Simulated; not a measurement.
# Cd2Cl4, r2SCAN: a self-consistent calculation at fixed positions

Program: an electronic-structure code (development build), plane waves with its own PAW datasets. The cell is strained, with displaced atoms. It was generated, and needn't be a real material.

## Input

Lengths are in Å, energies in eV and positions fractional. Keys for the starting density, mixing and convergence are left out.

```yaml
crystal:
  lattice:
    - [-5.209112, -3.55734, -0.13582]
    - [-0.124633, 2.016648, -3.277101]
    - [2.563311, -5.405504, -3.265026]
  atoms:
    - { symbol: Cd, position: [0.975386, 0.962618, 0.016165] }
    - { symbol: Cd, position: [0.011123, 0.494848, 0.513276] }
    - { symbol: Cl, position: [0.267338, 0.713011, 0.090126] }
    - { symbol: Cl, position: [0.259309, 0.133962, 0.638583] }
    - { symbol: Cl, position: [0.717939, 0.852925, 0.399343] }
    - { symbol: Cl, position: [0.736961, 0.359729, 0.895262] }
kpoints:
  mp_grid: { grid: [3, 5, 3], shift: [0.0, 0.0, 0.5] }
magnetization:
  spin_polarized: false
scf:
  occupations: { method: fermi_dirac }
  lower_state_search: "off"
hamiltonian:
  pseudopotentials: { kind: paw }
  xc: r2scan
basis:
  ecutwfc: 500
```

## Result

- Free energy: -20877.8938 eV per cell, -3479.6490 eV per atom (its zero depends on the PAW datasets)
- Energy extrapolated to zero smearing: -20877.8938 eV per cell
- Valence electrons: 68
- k-points at the start of the run: 23
- Spin: not polarised

Electrons near each atom are the smooth valence density's integral over a sphere (radii in Å: Cd 1.40, Cl 1.28). The spheres may overlap, only waves up to 11 Å⁻¹ are summed, and the values aren't ionic charges.

| Atom | Electrons |
|---|---|
| Cd 1 | 18.56 |
| Cd 2 | 18.41 |
| Cl 3 | 6.20 |
| Cl 4 | 6.18 |
| Cl 5 | 6.15 |
| Cl 6 | 6.20 |

Long-wave Fourier components of the smooth valence density, as the integral over the cell of the density times exp(-iG·r), in electrons:

| h k l | d, Å | Re | Im |
|---|---|---|---|
| 0 0 1 | 6.740 | 1.13 | 1.19 |
| 1 0 0 | 6.042 | 32.4 | 1.38 |
| 1 0 1 | 4.868 | 1.52 | 2.79 |
| 1 0 -1 | 4.203 | -1.26 | 2.35 |
| 0 1 0 | 3.727 | 1.43 | 4.19 |
| 1 -1 0 | 3.600 | -1.23 | -1.12 |
| 0 0 2 | 3.370 | 31.5 | -5.18 |
| 0 1 1 | 3.286 | 29.8 | 0.91 |
| 1 -1 1 | 3.272 | 24.6 | -5.97 |
| 0 1 -1 | 3.237 | 13.0 | 6.94 |
| 1 0 2 | 3.146 | 12.7 | -3.26 |
| 1 -1 -1 | 3.086 | 13.0 | -2.29 |
| 2 0 0 | 3.021 | 12.5 | 1.44 |
| 2 0 1 | 2.922 | -1.02 | 5.67 |

This state isn't known to be the ground state.
